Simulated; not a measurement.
# K2Ho2Se4, PBE +U: a self-consistent calculation at fixed positions

Program: an electronic-structure code (development build), plane waves with its own PAW datasets. The cell is a known structure type with other elements put in, at an estimated volume. It was generated, and needn't be a real material.

## Input

Lengths are in Å, energies in eV and positions fractional. Keys for the starting density, mixing and convergence are left out.

```yaml
crystal:
  lattice:
    - [0.0, 7.27765178, 0.0]
    - [-4.20175515, 4.85176413, 7.73268944]
    - [0.0, 4.85176413, 7.73268944]
  atoms:
    - { symbol: K, position: [0.0, 0.0, 0.5] }
    - { symbol: K, position: [0.5, 0.5, 0.0] }
    - { symbol: Ho, position: [0.0, 0.0, 0.0], spin: 4.0 }
    - { symbol: Ho, position: [0.5, 0.5, 0.5], spin: -4.0 }
    - { symbol: Se, position: [0.4694, 0.0, 0.7959] }
    - { symbol: Se, position: [0.9694, 0.5, 0.2959] }
    - { symbol: Se, position: [0.0306, 0.5, 0.7041] }
    - { symbol: Se, position: [0.5306, 0.0, 0.2041] }
kpoints:
  mp_grid: { grid: [3, 4, 5], shift: [0.0, 0.5, 0.5] }
magnetization:
  spin_polarized: true
scf:
  occupations: { method: fermi_dirac }
hamiltonian:
  pseudopotentials: { kind: paw }
  xc: pbe
  hubbard:
    projectors: all-electron-ortho-atomic
    sites: [{ species: Ho, l: f, u_eff: 4.0 }]
basis:
  ecutwfc: 420
```

## Result

- Free energy: -47603.3099 eV per cell, -5950.4137 eV per atom (its zero depends on the PAW datasets)
- Energy extrapolated to zero smearing: -47603.3081 eV per cell
- Valence electrons: 124
- k-points at the start of the run: 30 (the crystal's symmetry wasn't imposed)
- Spin: collinear
- Total spin moment of the cell: about 0.0 μB

Electrons near each atom are the smooth valence density's integral over a sphere (radii in Å: K 1.40, Ho 1.40, Se 1.40). The spheres may overlap, only waves up to 11 Å⁻¹ are summed, and the values aren't ionic charges. The spin moments are the program's own, from other spheres that don't overlap.

| Atom | Electrons | Spin moment, μB |
|---|---|---|
| K 1 | 7.83 | 0.00 |
| K 2 | 7.83 | 0.00 |
| Ho 3 | 18.67 | 3.95 |
| Ho 4 | 18.67 | -3.95 |
| Se 5 | 15.10 | 0.00 |
| Se 6 | 15.10 | 0.00 |
| Se 7 | 15.10 | 0.00 |
| Se 8 | 15.10 | 0.00 |

Long-wave Fourier components of the smooth valence density, as its integral over the cell times exp(-iG·r), in electrons:

| h k l | d, Å | Re | Im |
|---|---|---|---|
| 0 1 1 | 7.733 | 39.6 | 0.00 |
| 0 2 2 | 3.866 | 0.76 | 0.00 |
| 1 0 1 | 3.595 | 13.4 | 0.00 |
| 1 2 1 | 3.595 | 13.4 | 0.00 |
| 2 1 1 | 3.595 | 13.4 | 0.00 |
| 1 1 0 | 3.472 | -6.31 | 0.00 |
| 1 -1 0 | 3.472 | -6.31 | 0.00 |
| 2 2 2 | 3.472 | -6.31 | 0.00 |
| 2 0 0 | 3.082 | 78.9 | 0.00 |
| 1 1 2 | 3.082 | 78.9 | 0.00 |
| 1 3 2 | 3.082 | 78.9 | 0.00 |
| 1 0 -1 | 2.863 | -3.37 | 0.00 |
| 1 -2 -1 | 2.863 | -3.37 | 0.00 |
| 2 3 3 | 2.863 | -3.37 | 0.00 |

This state isn't known to be the ground state. An open f shell has many self-consistent states, and a run often ends in a higher one.
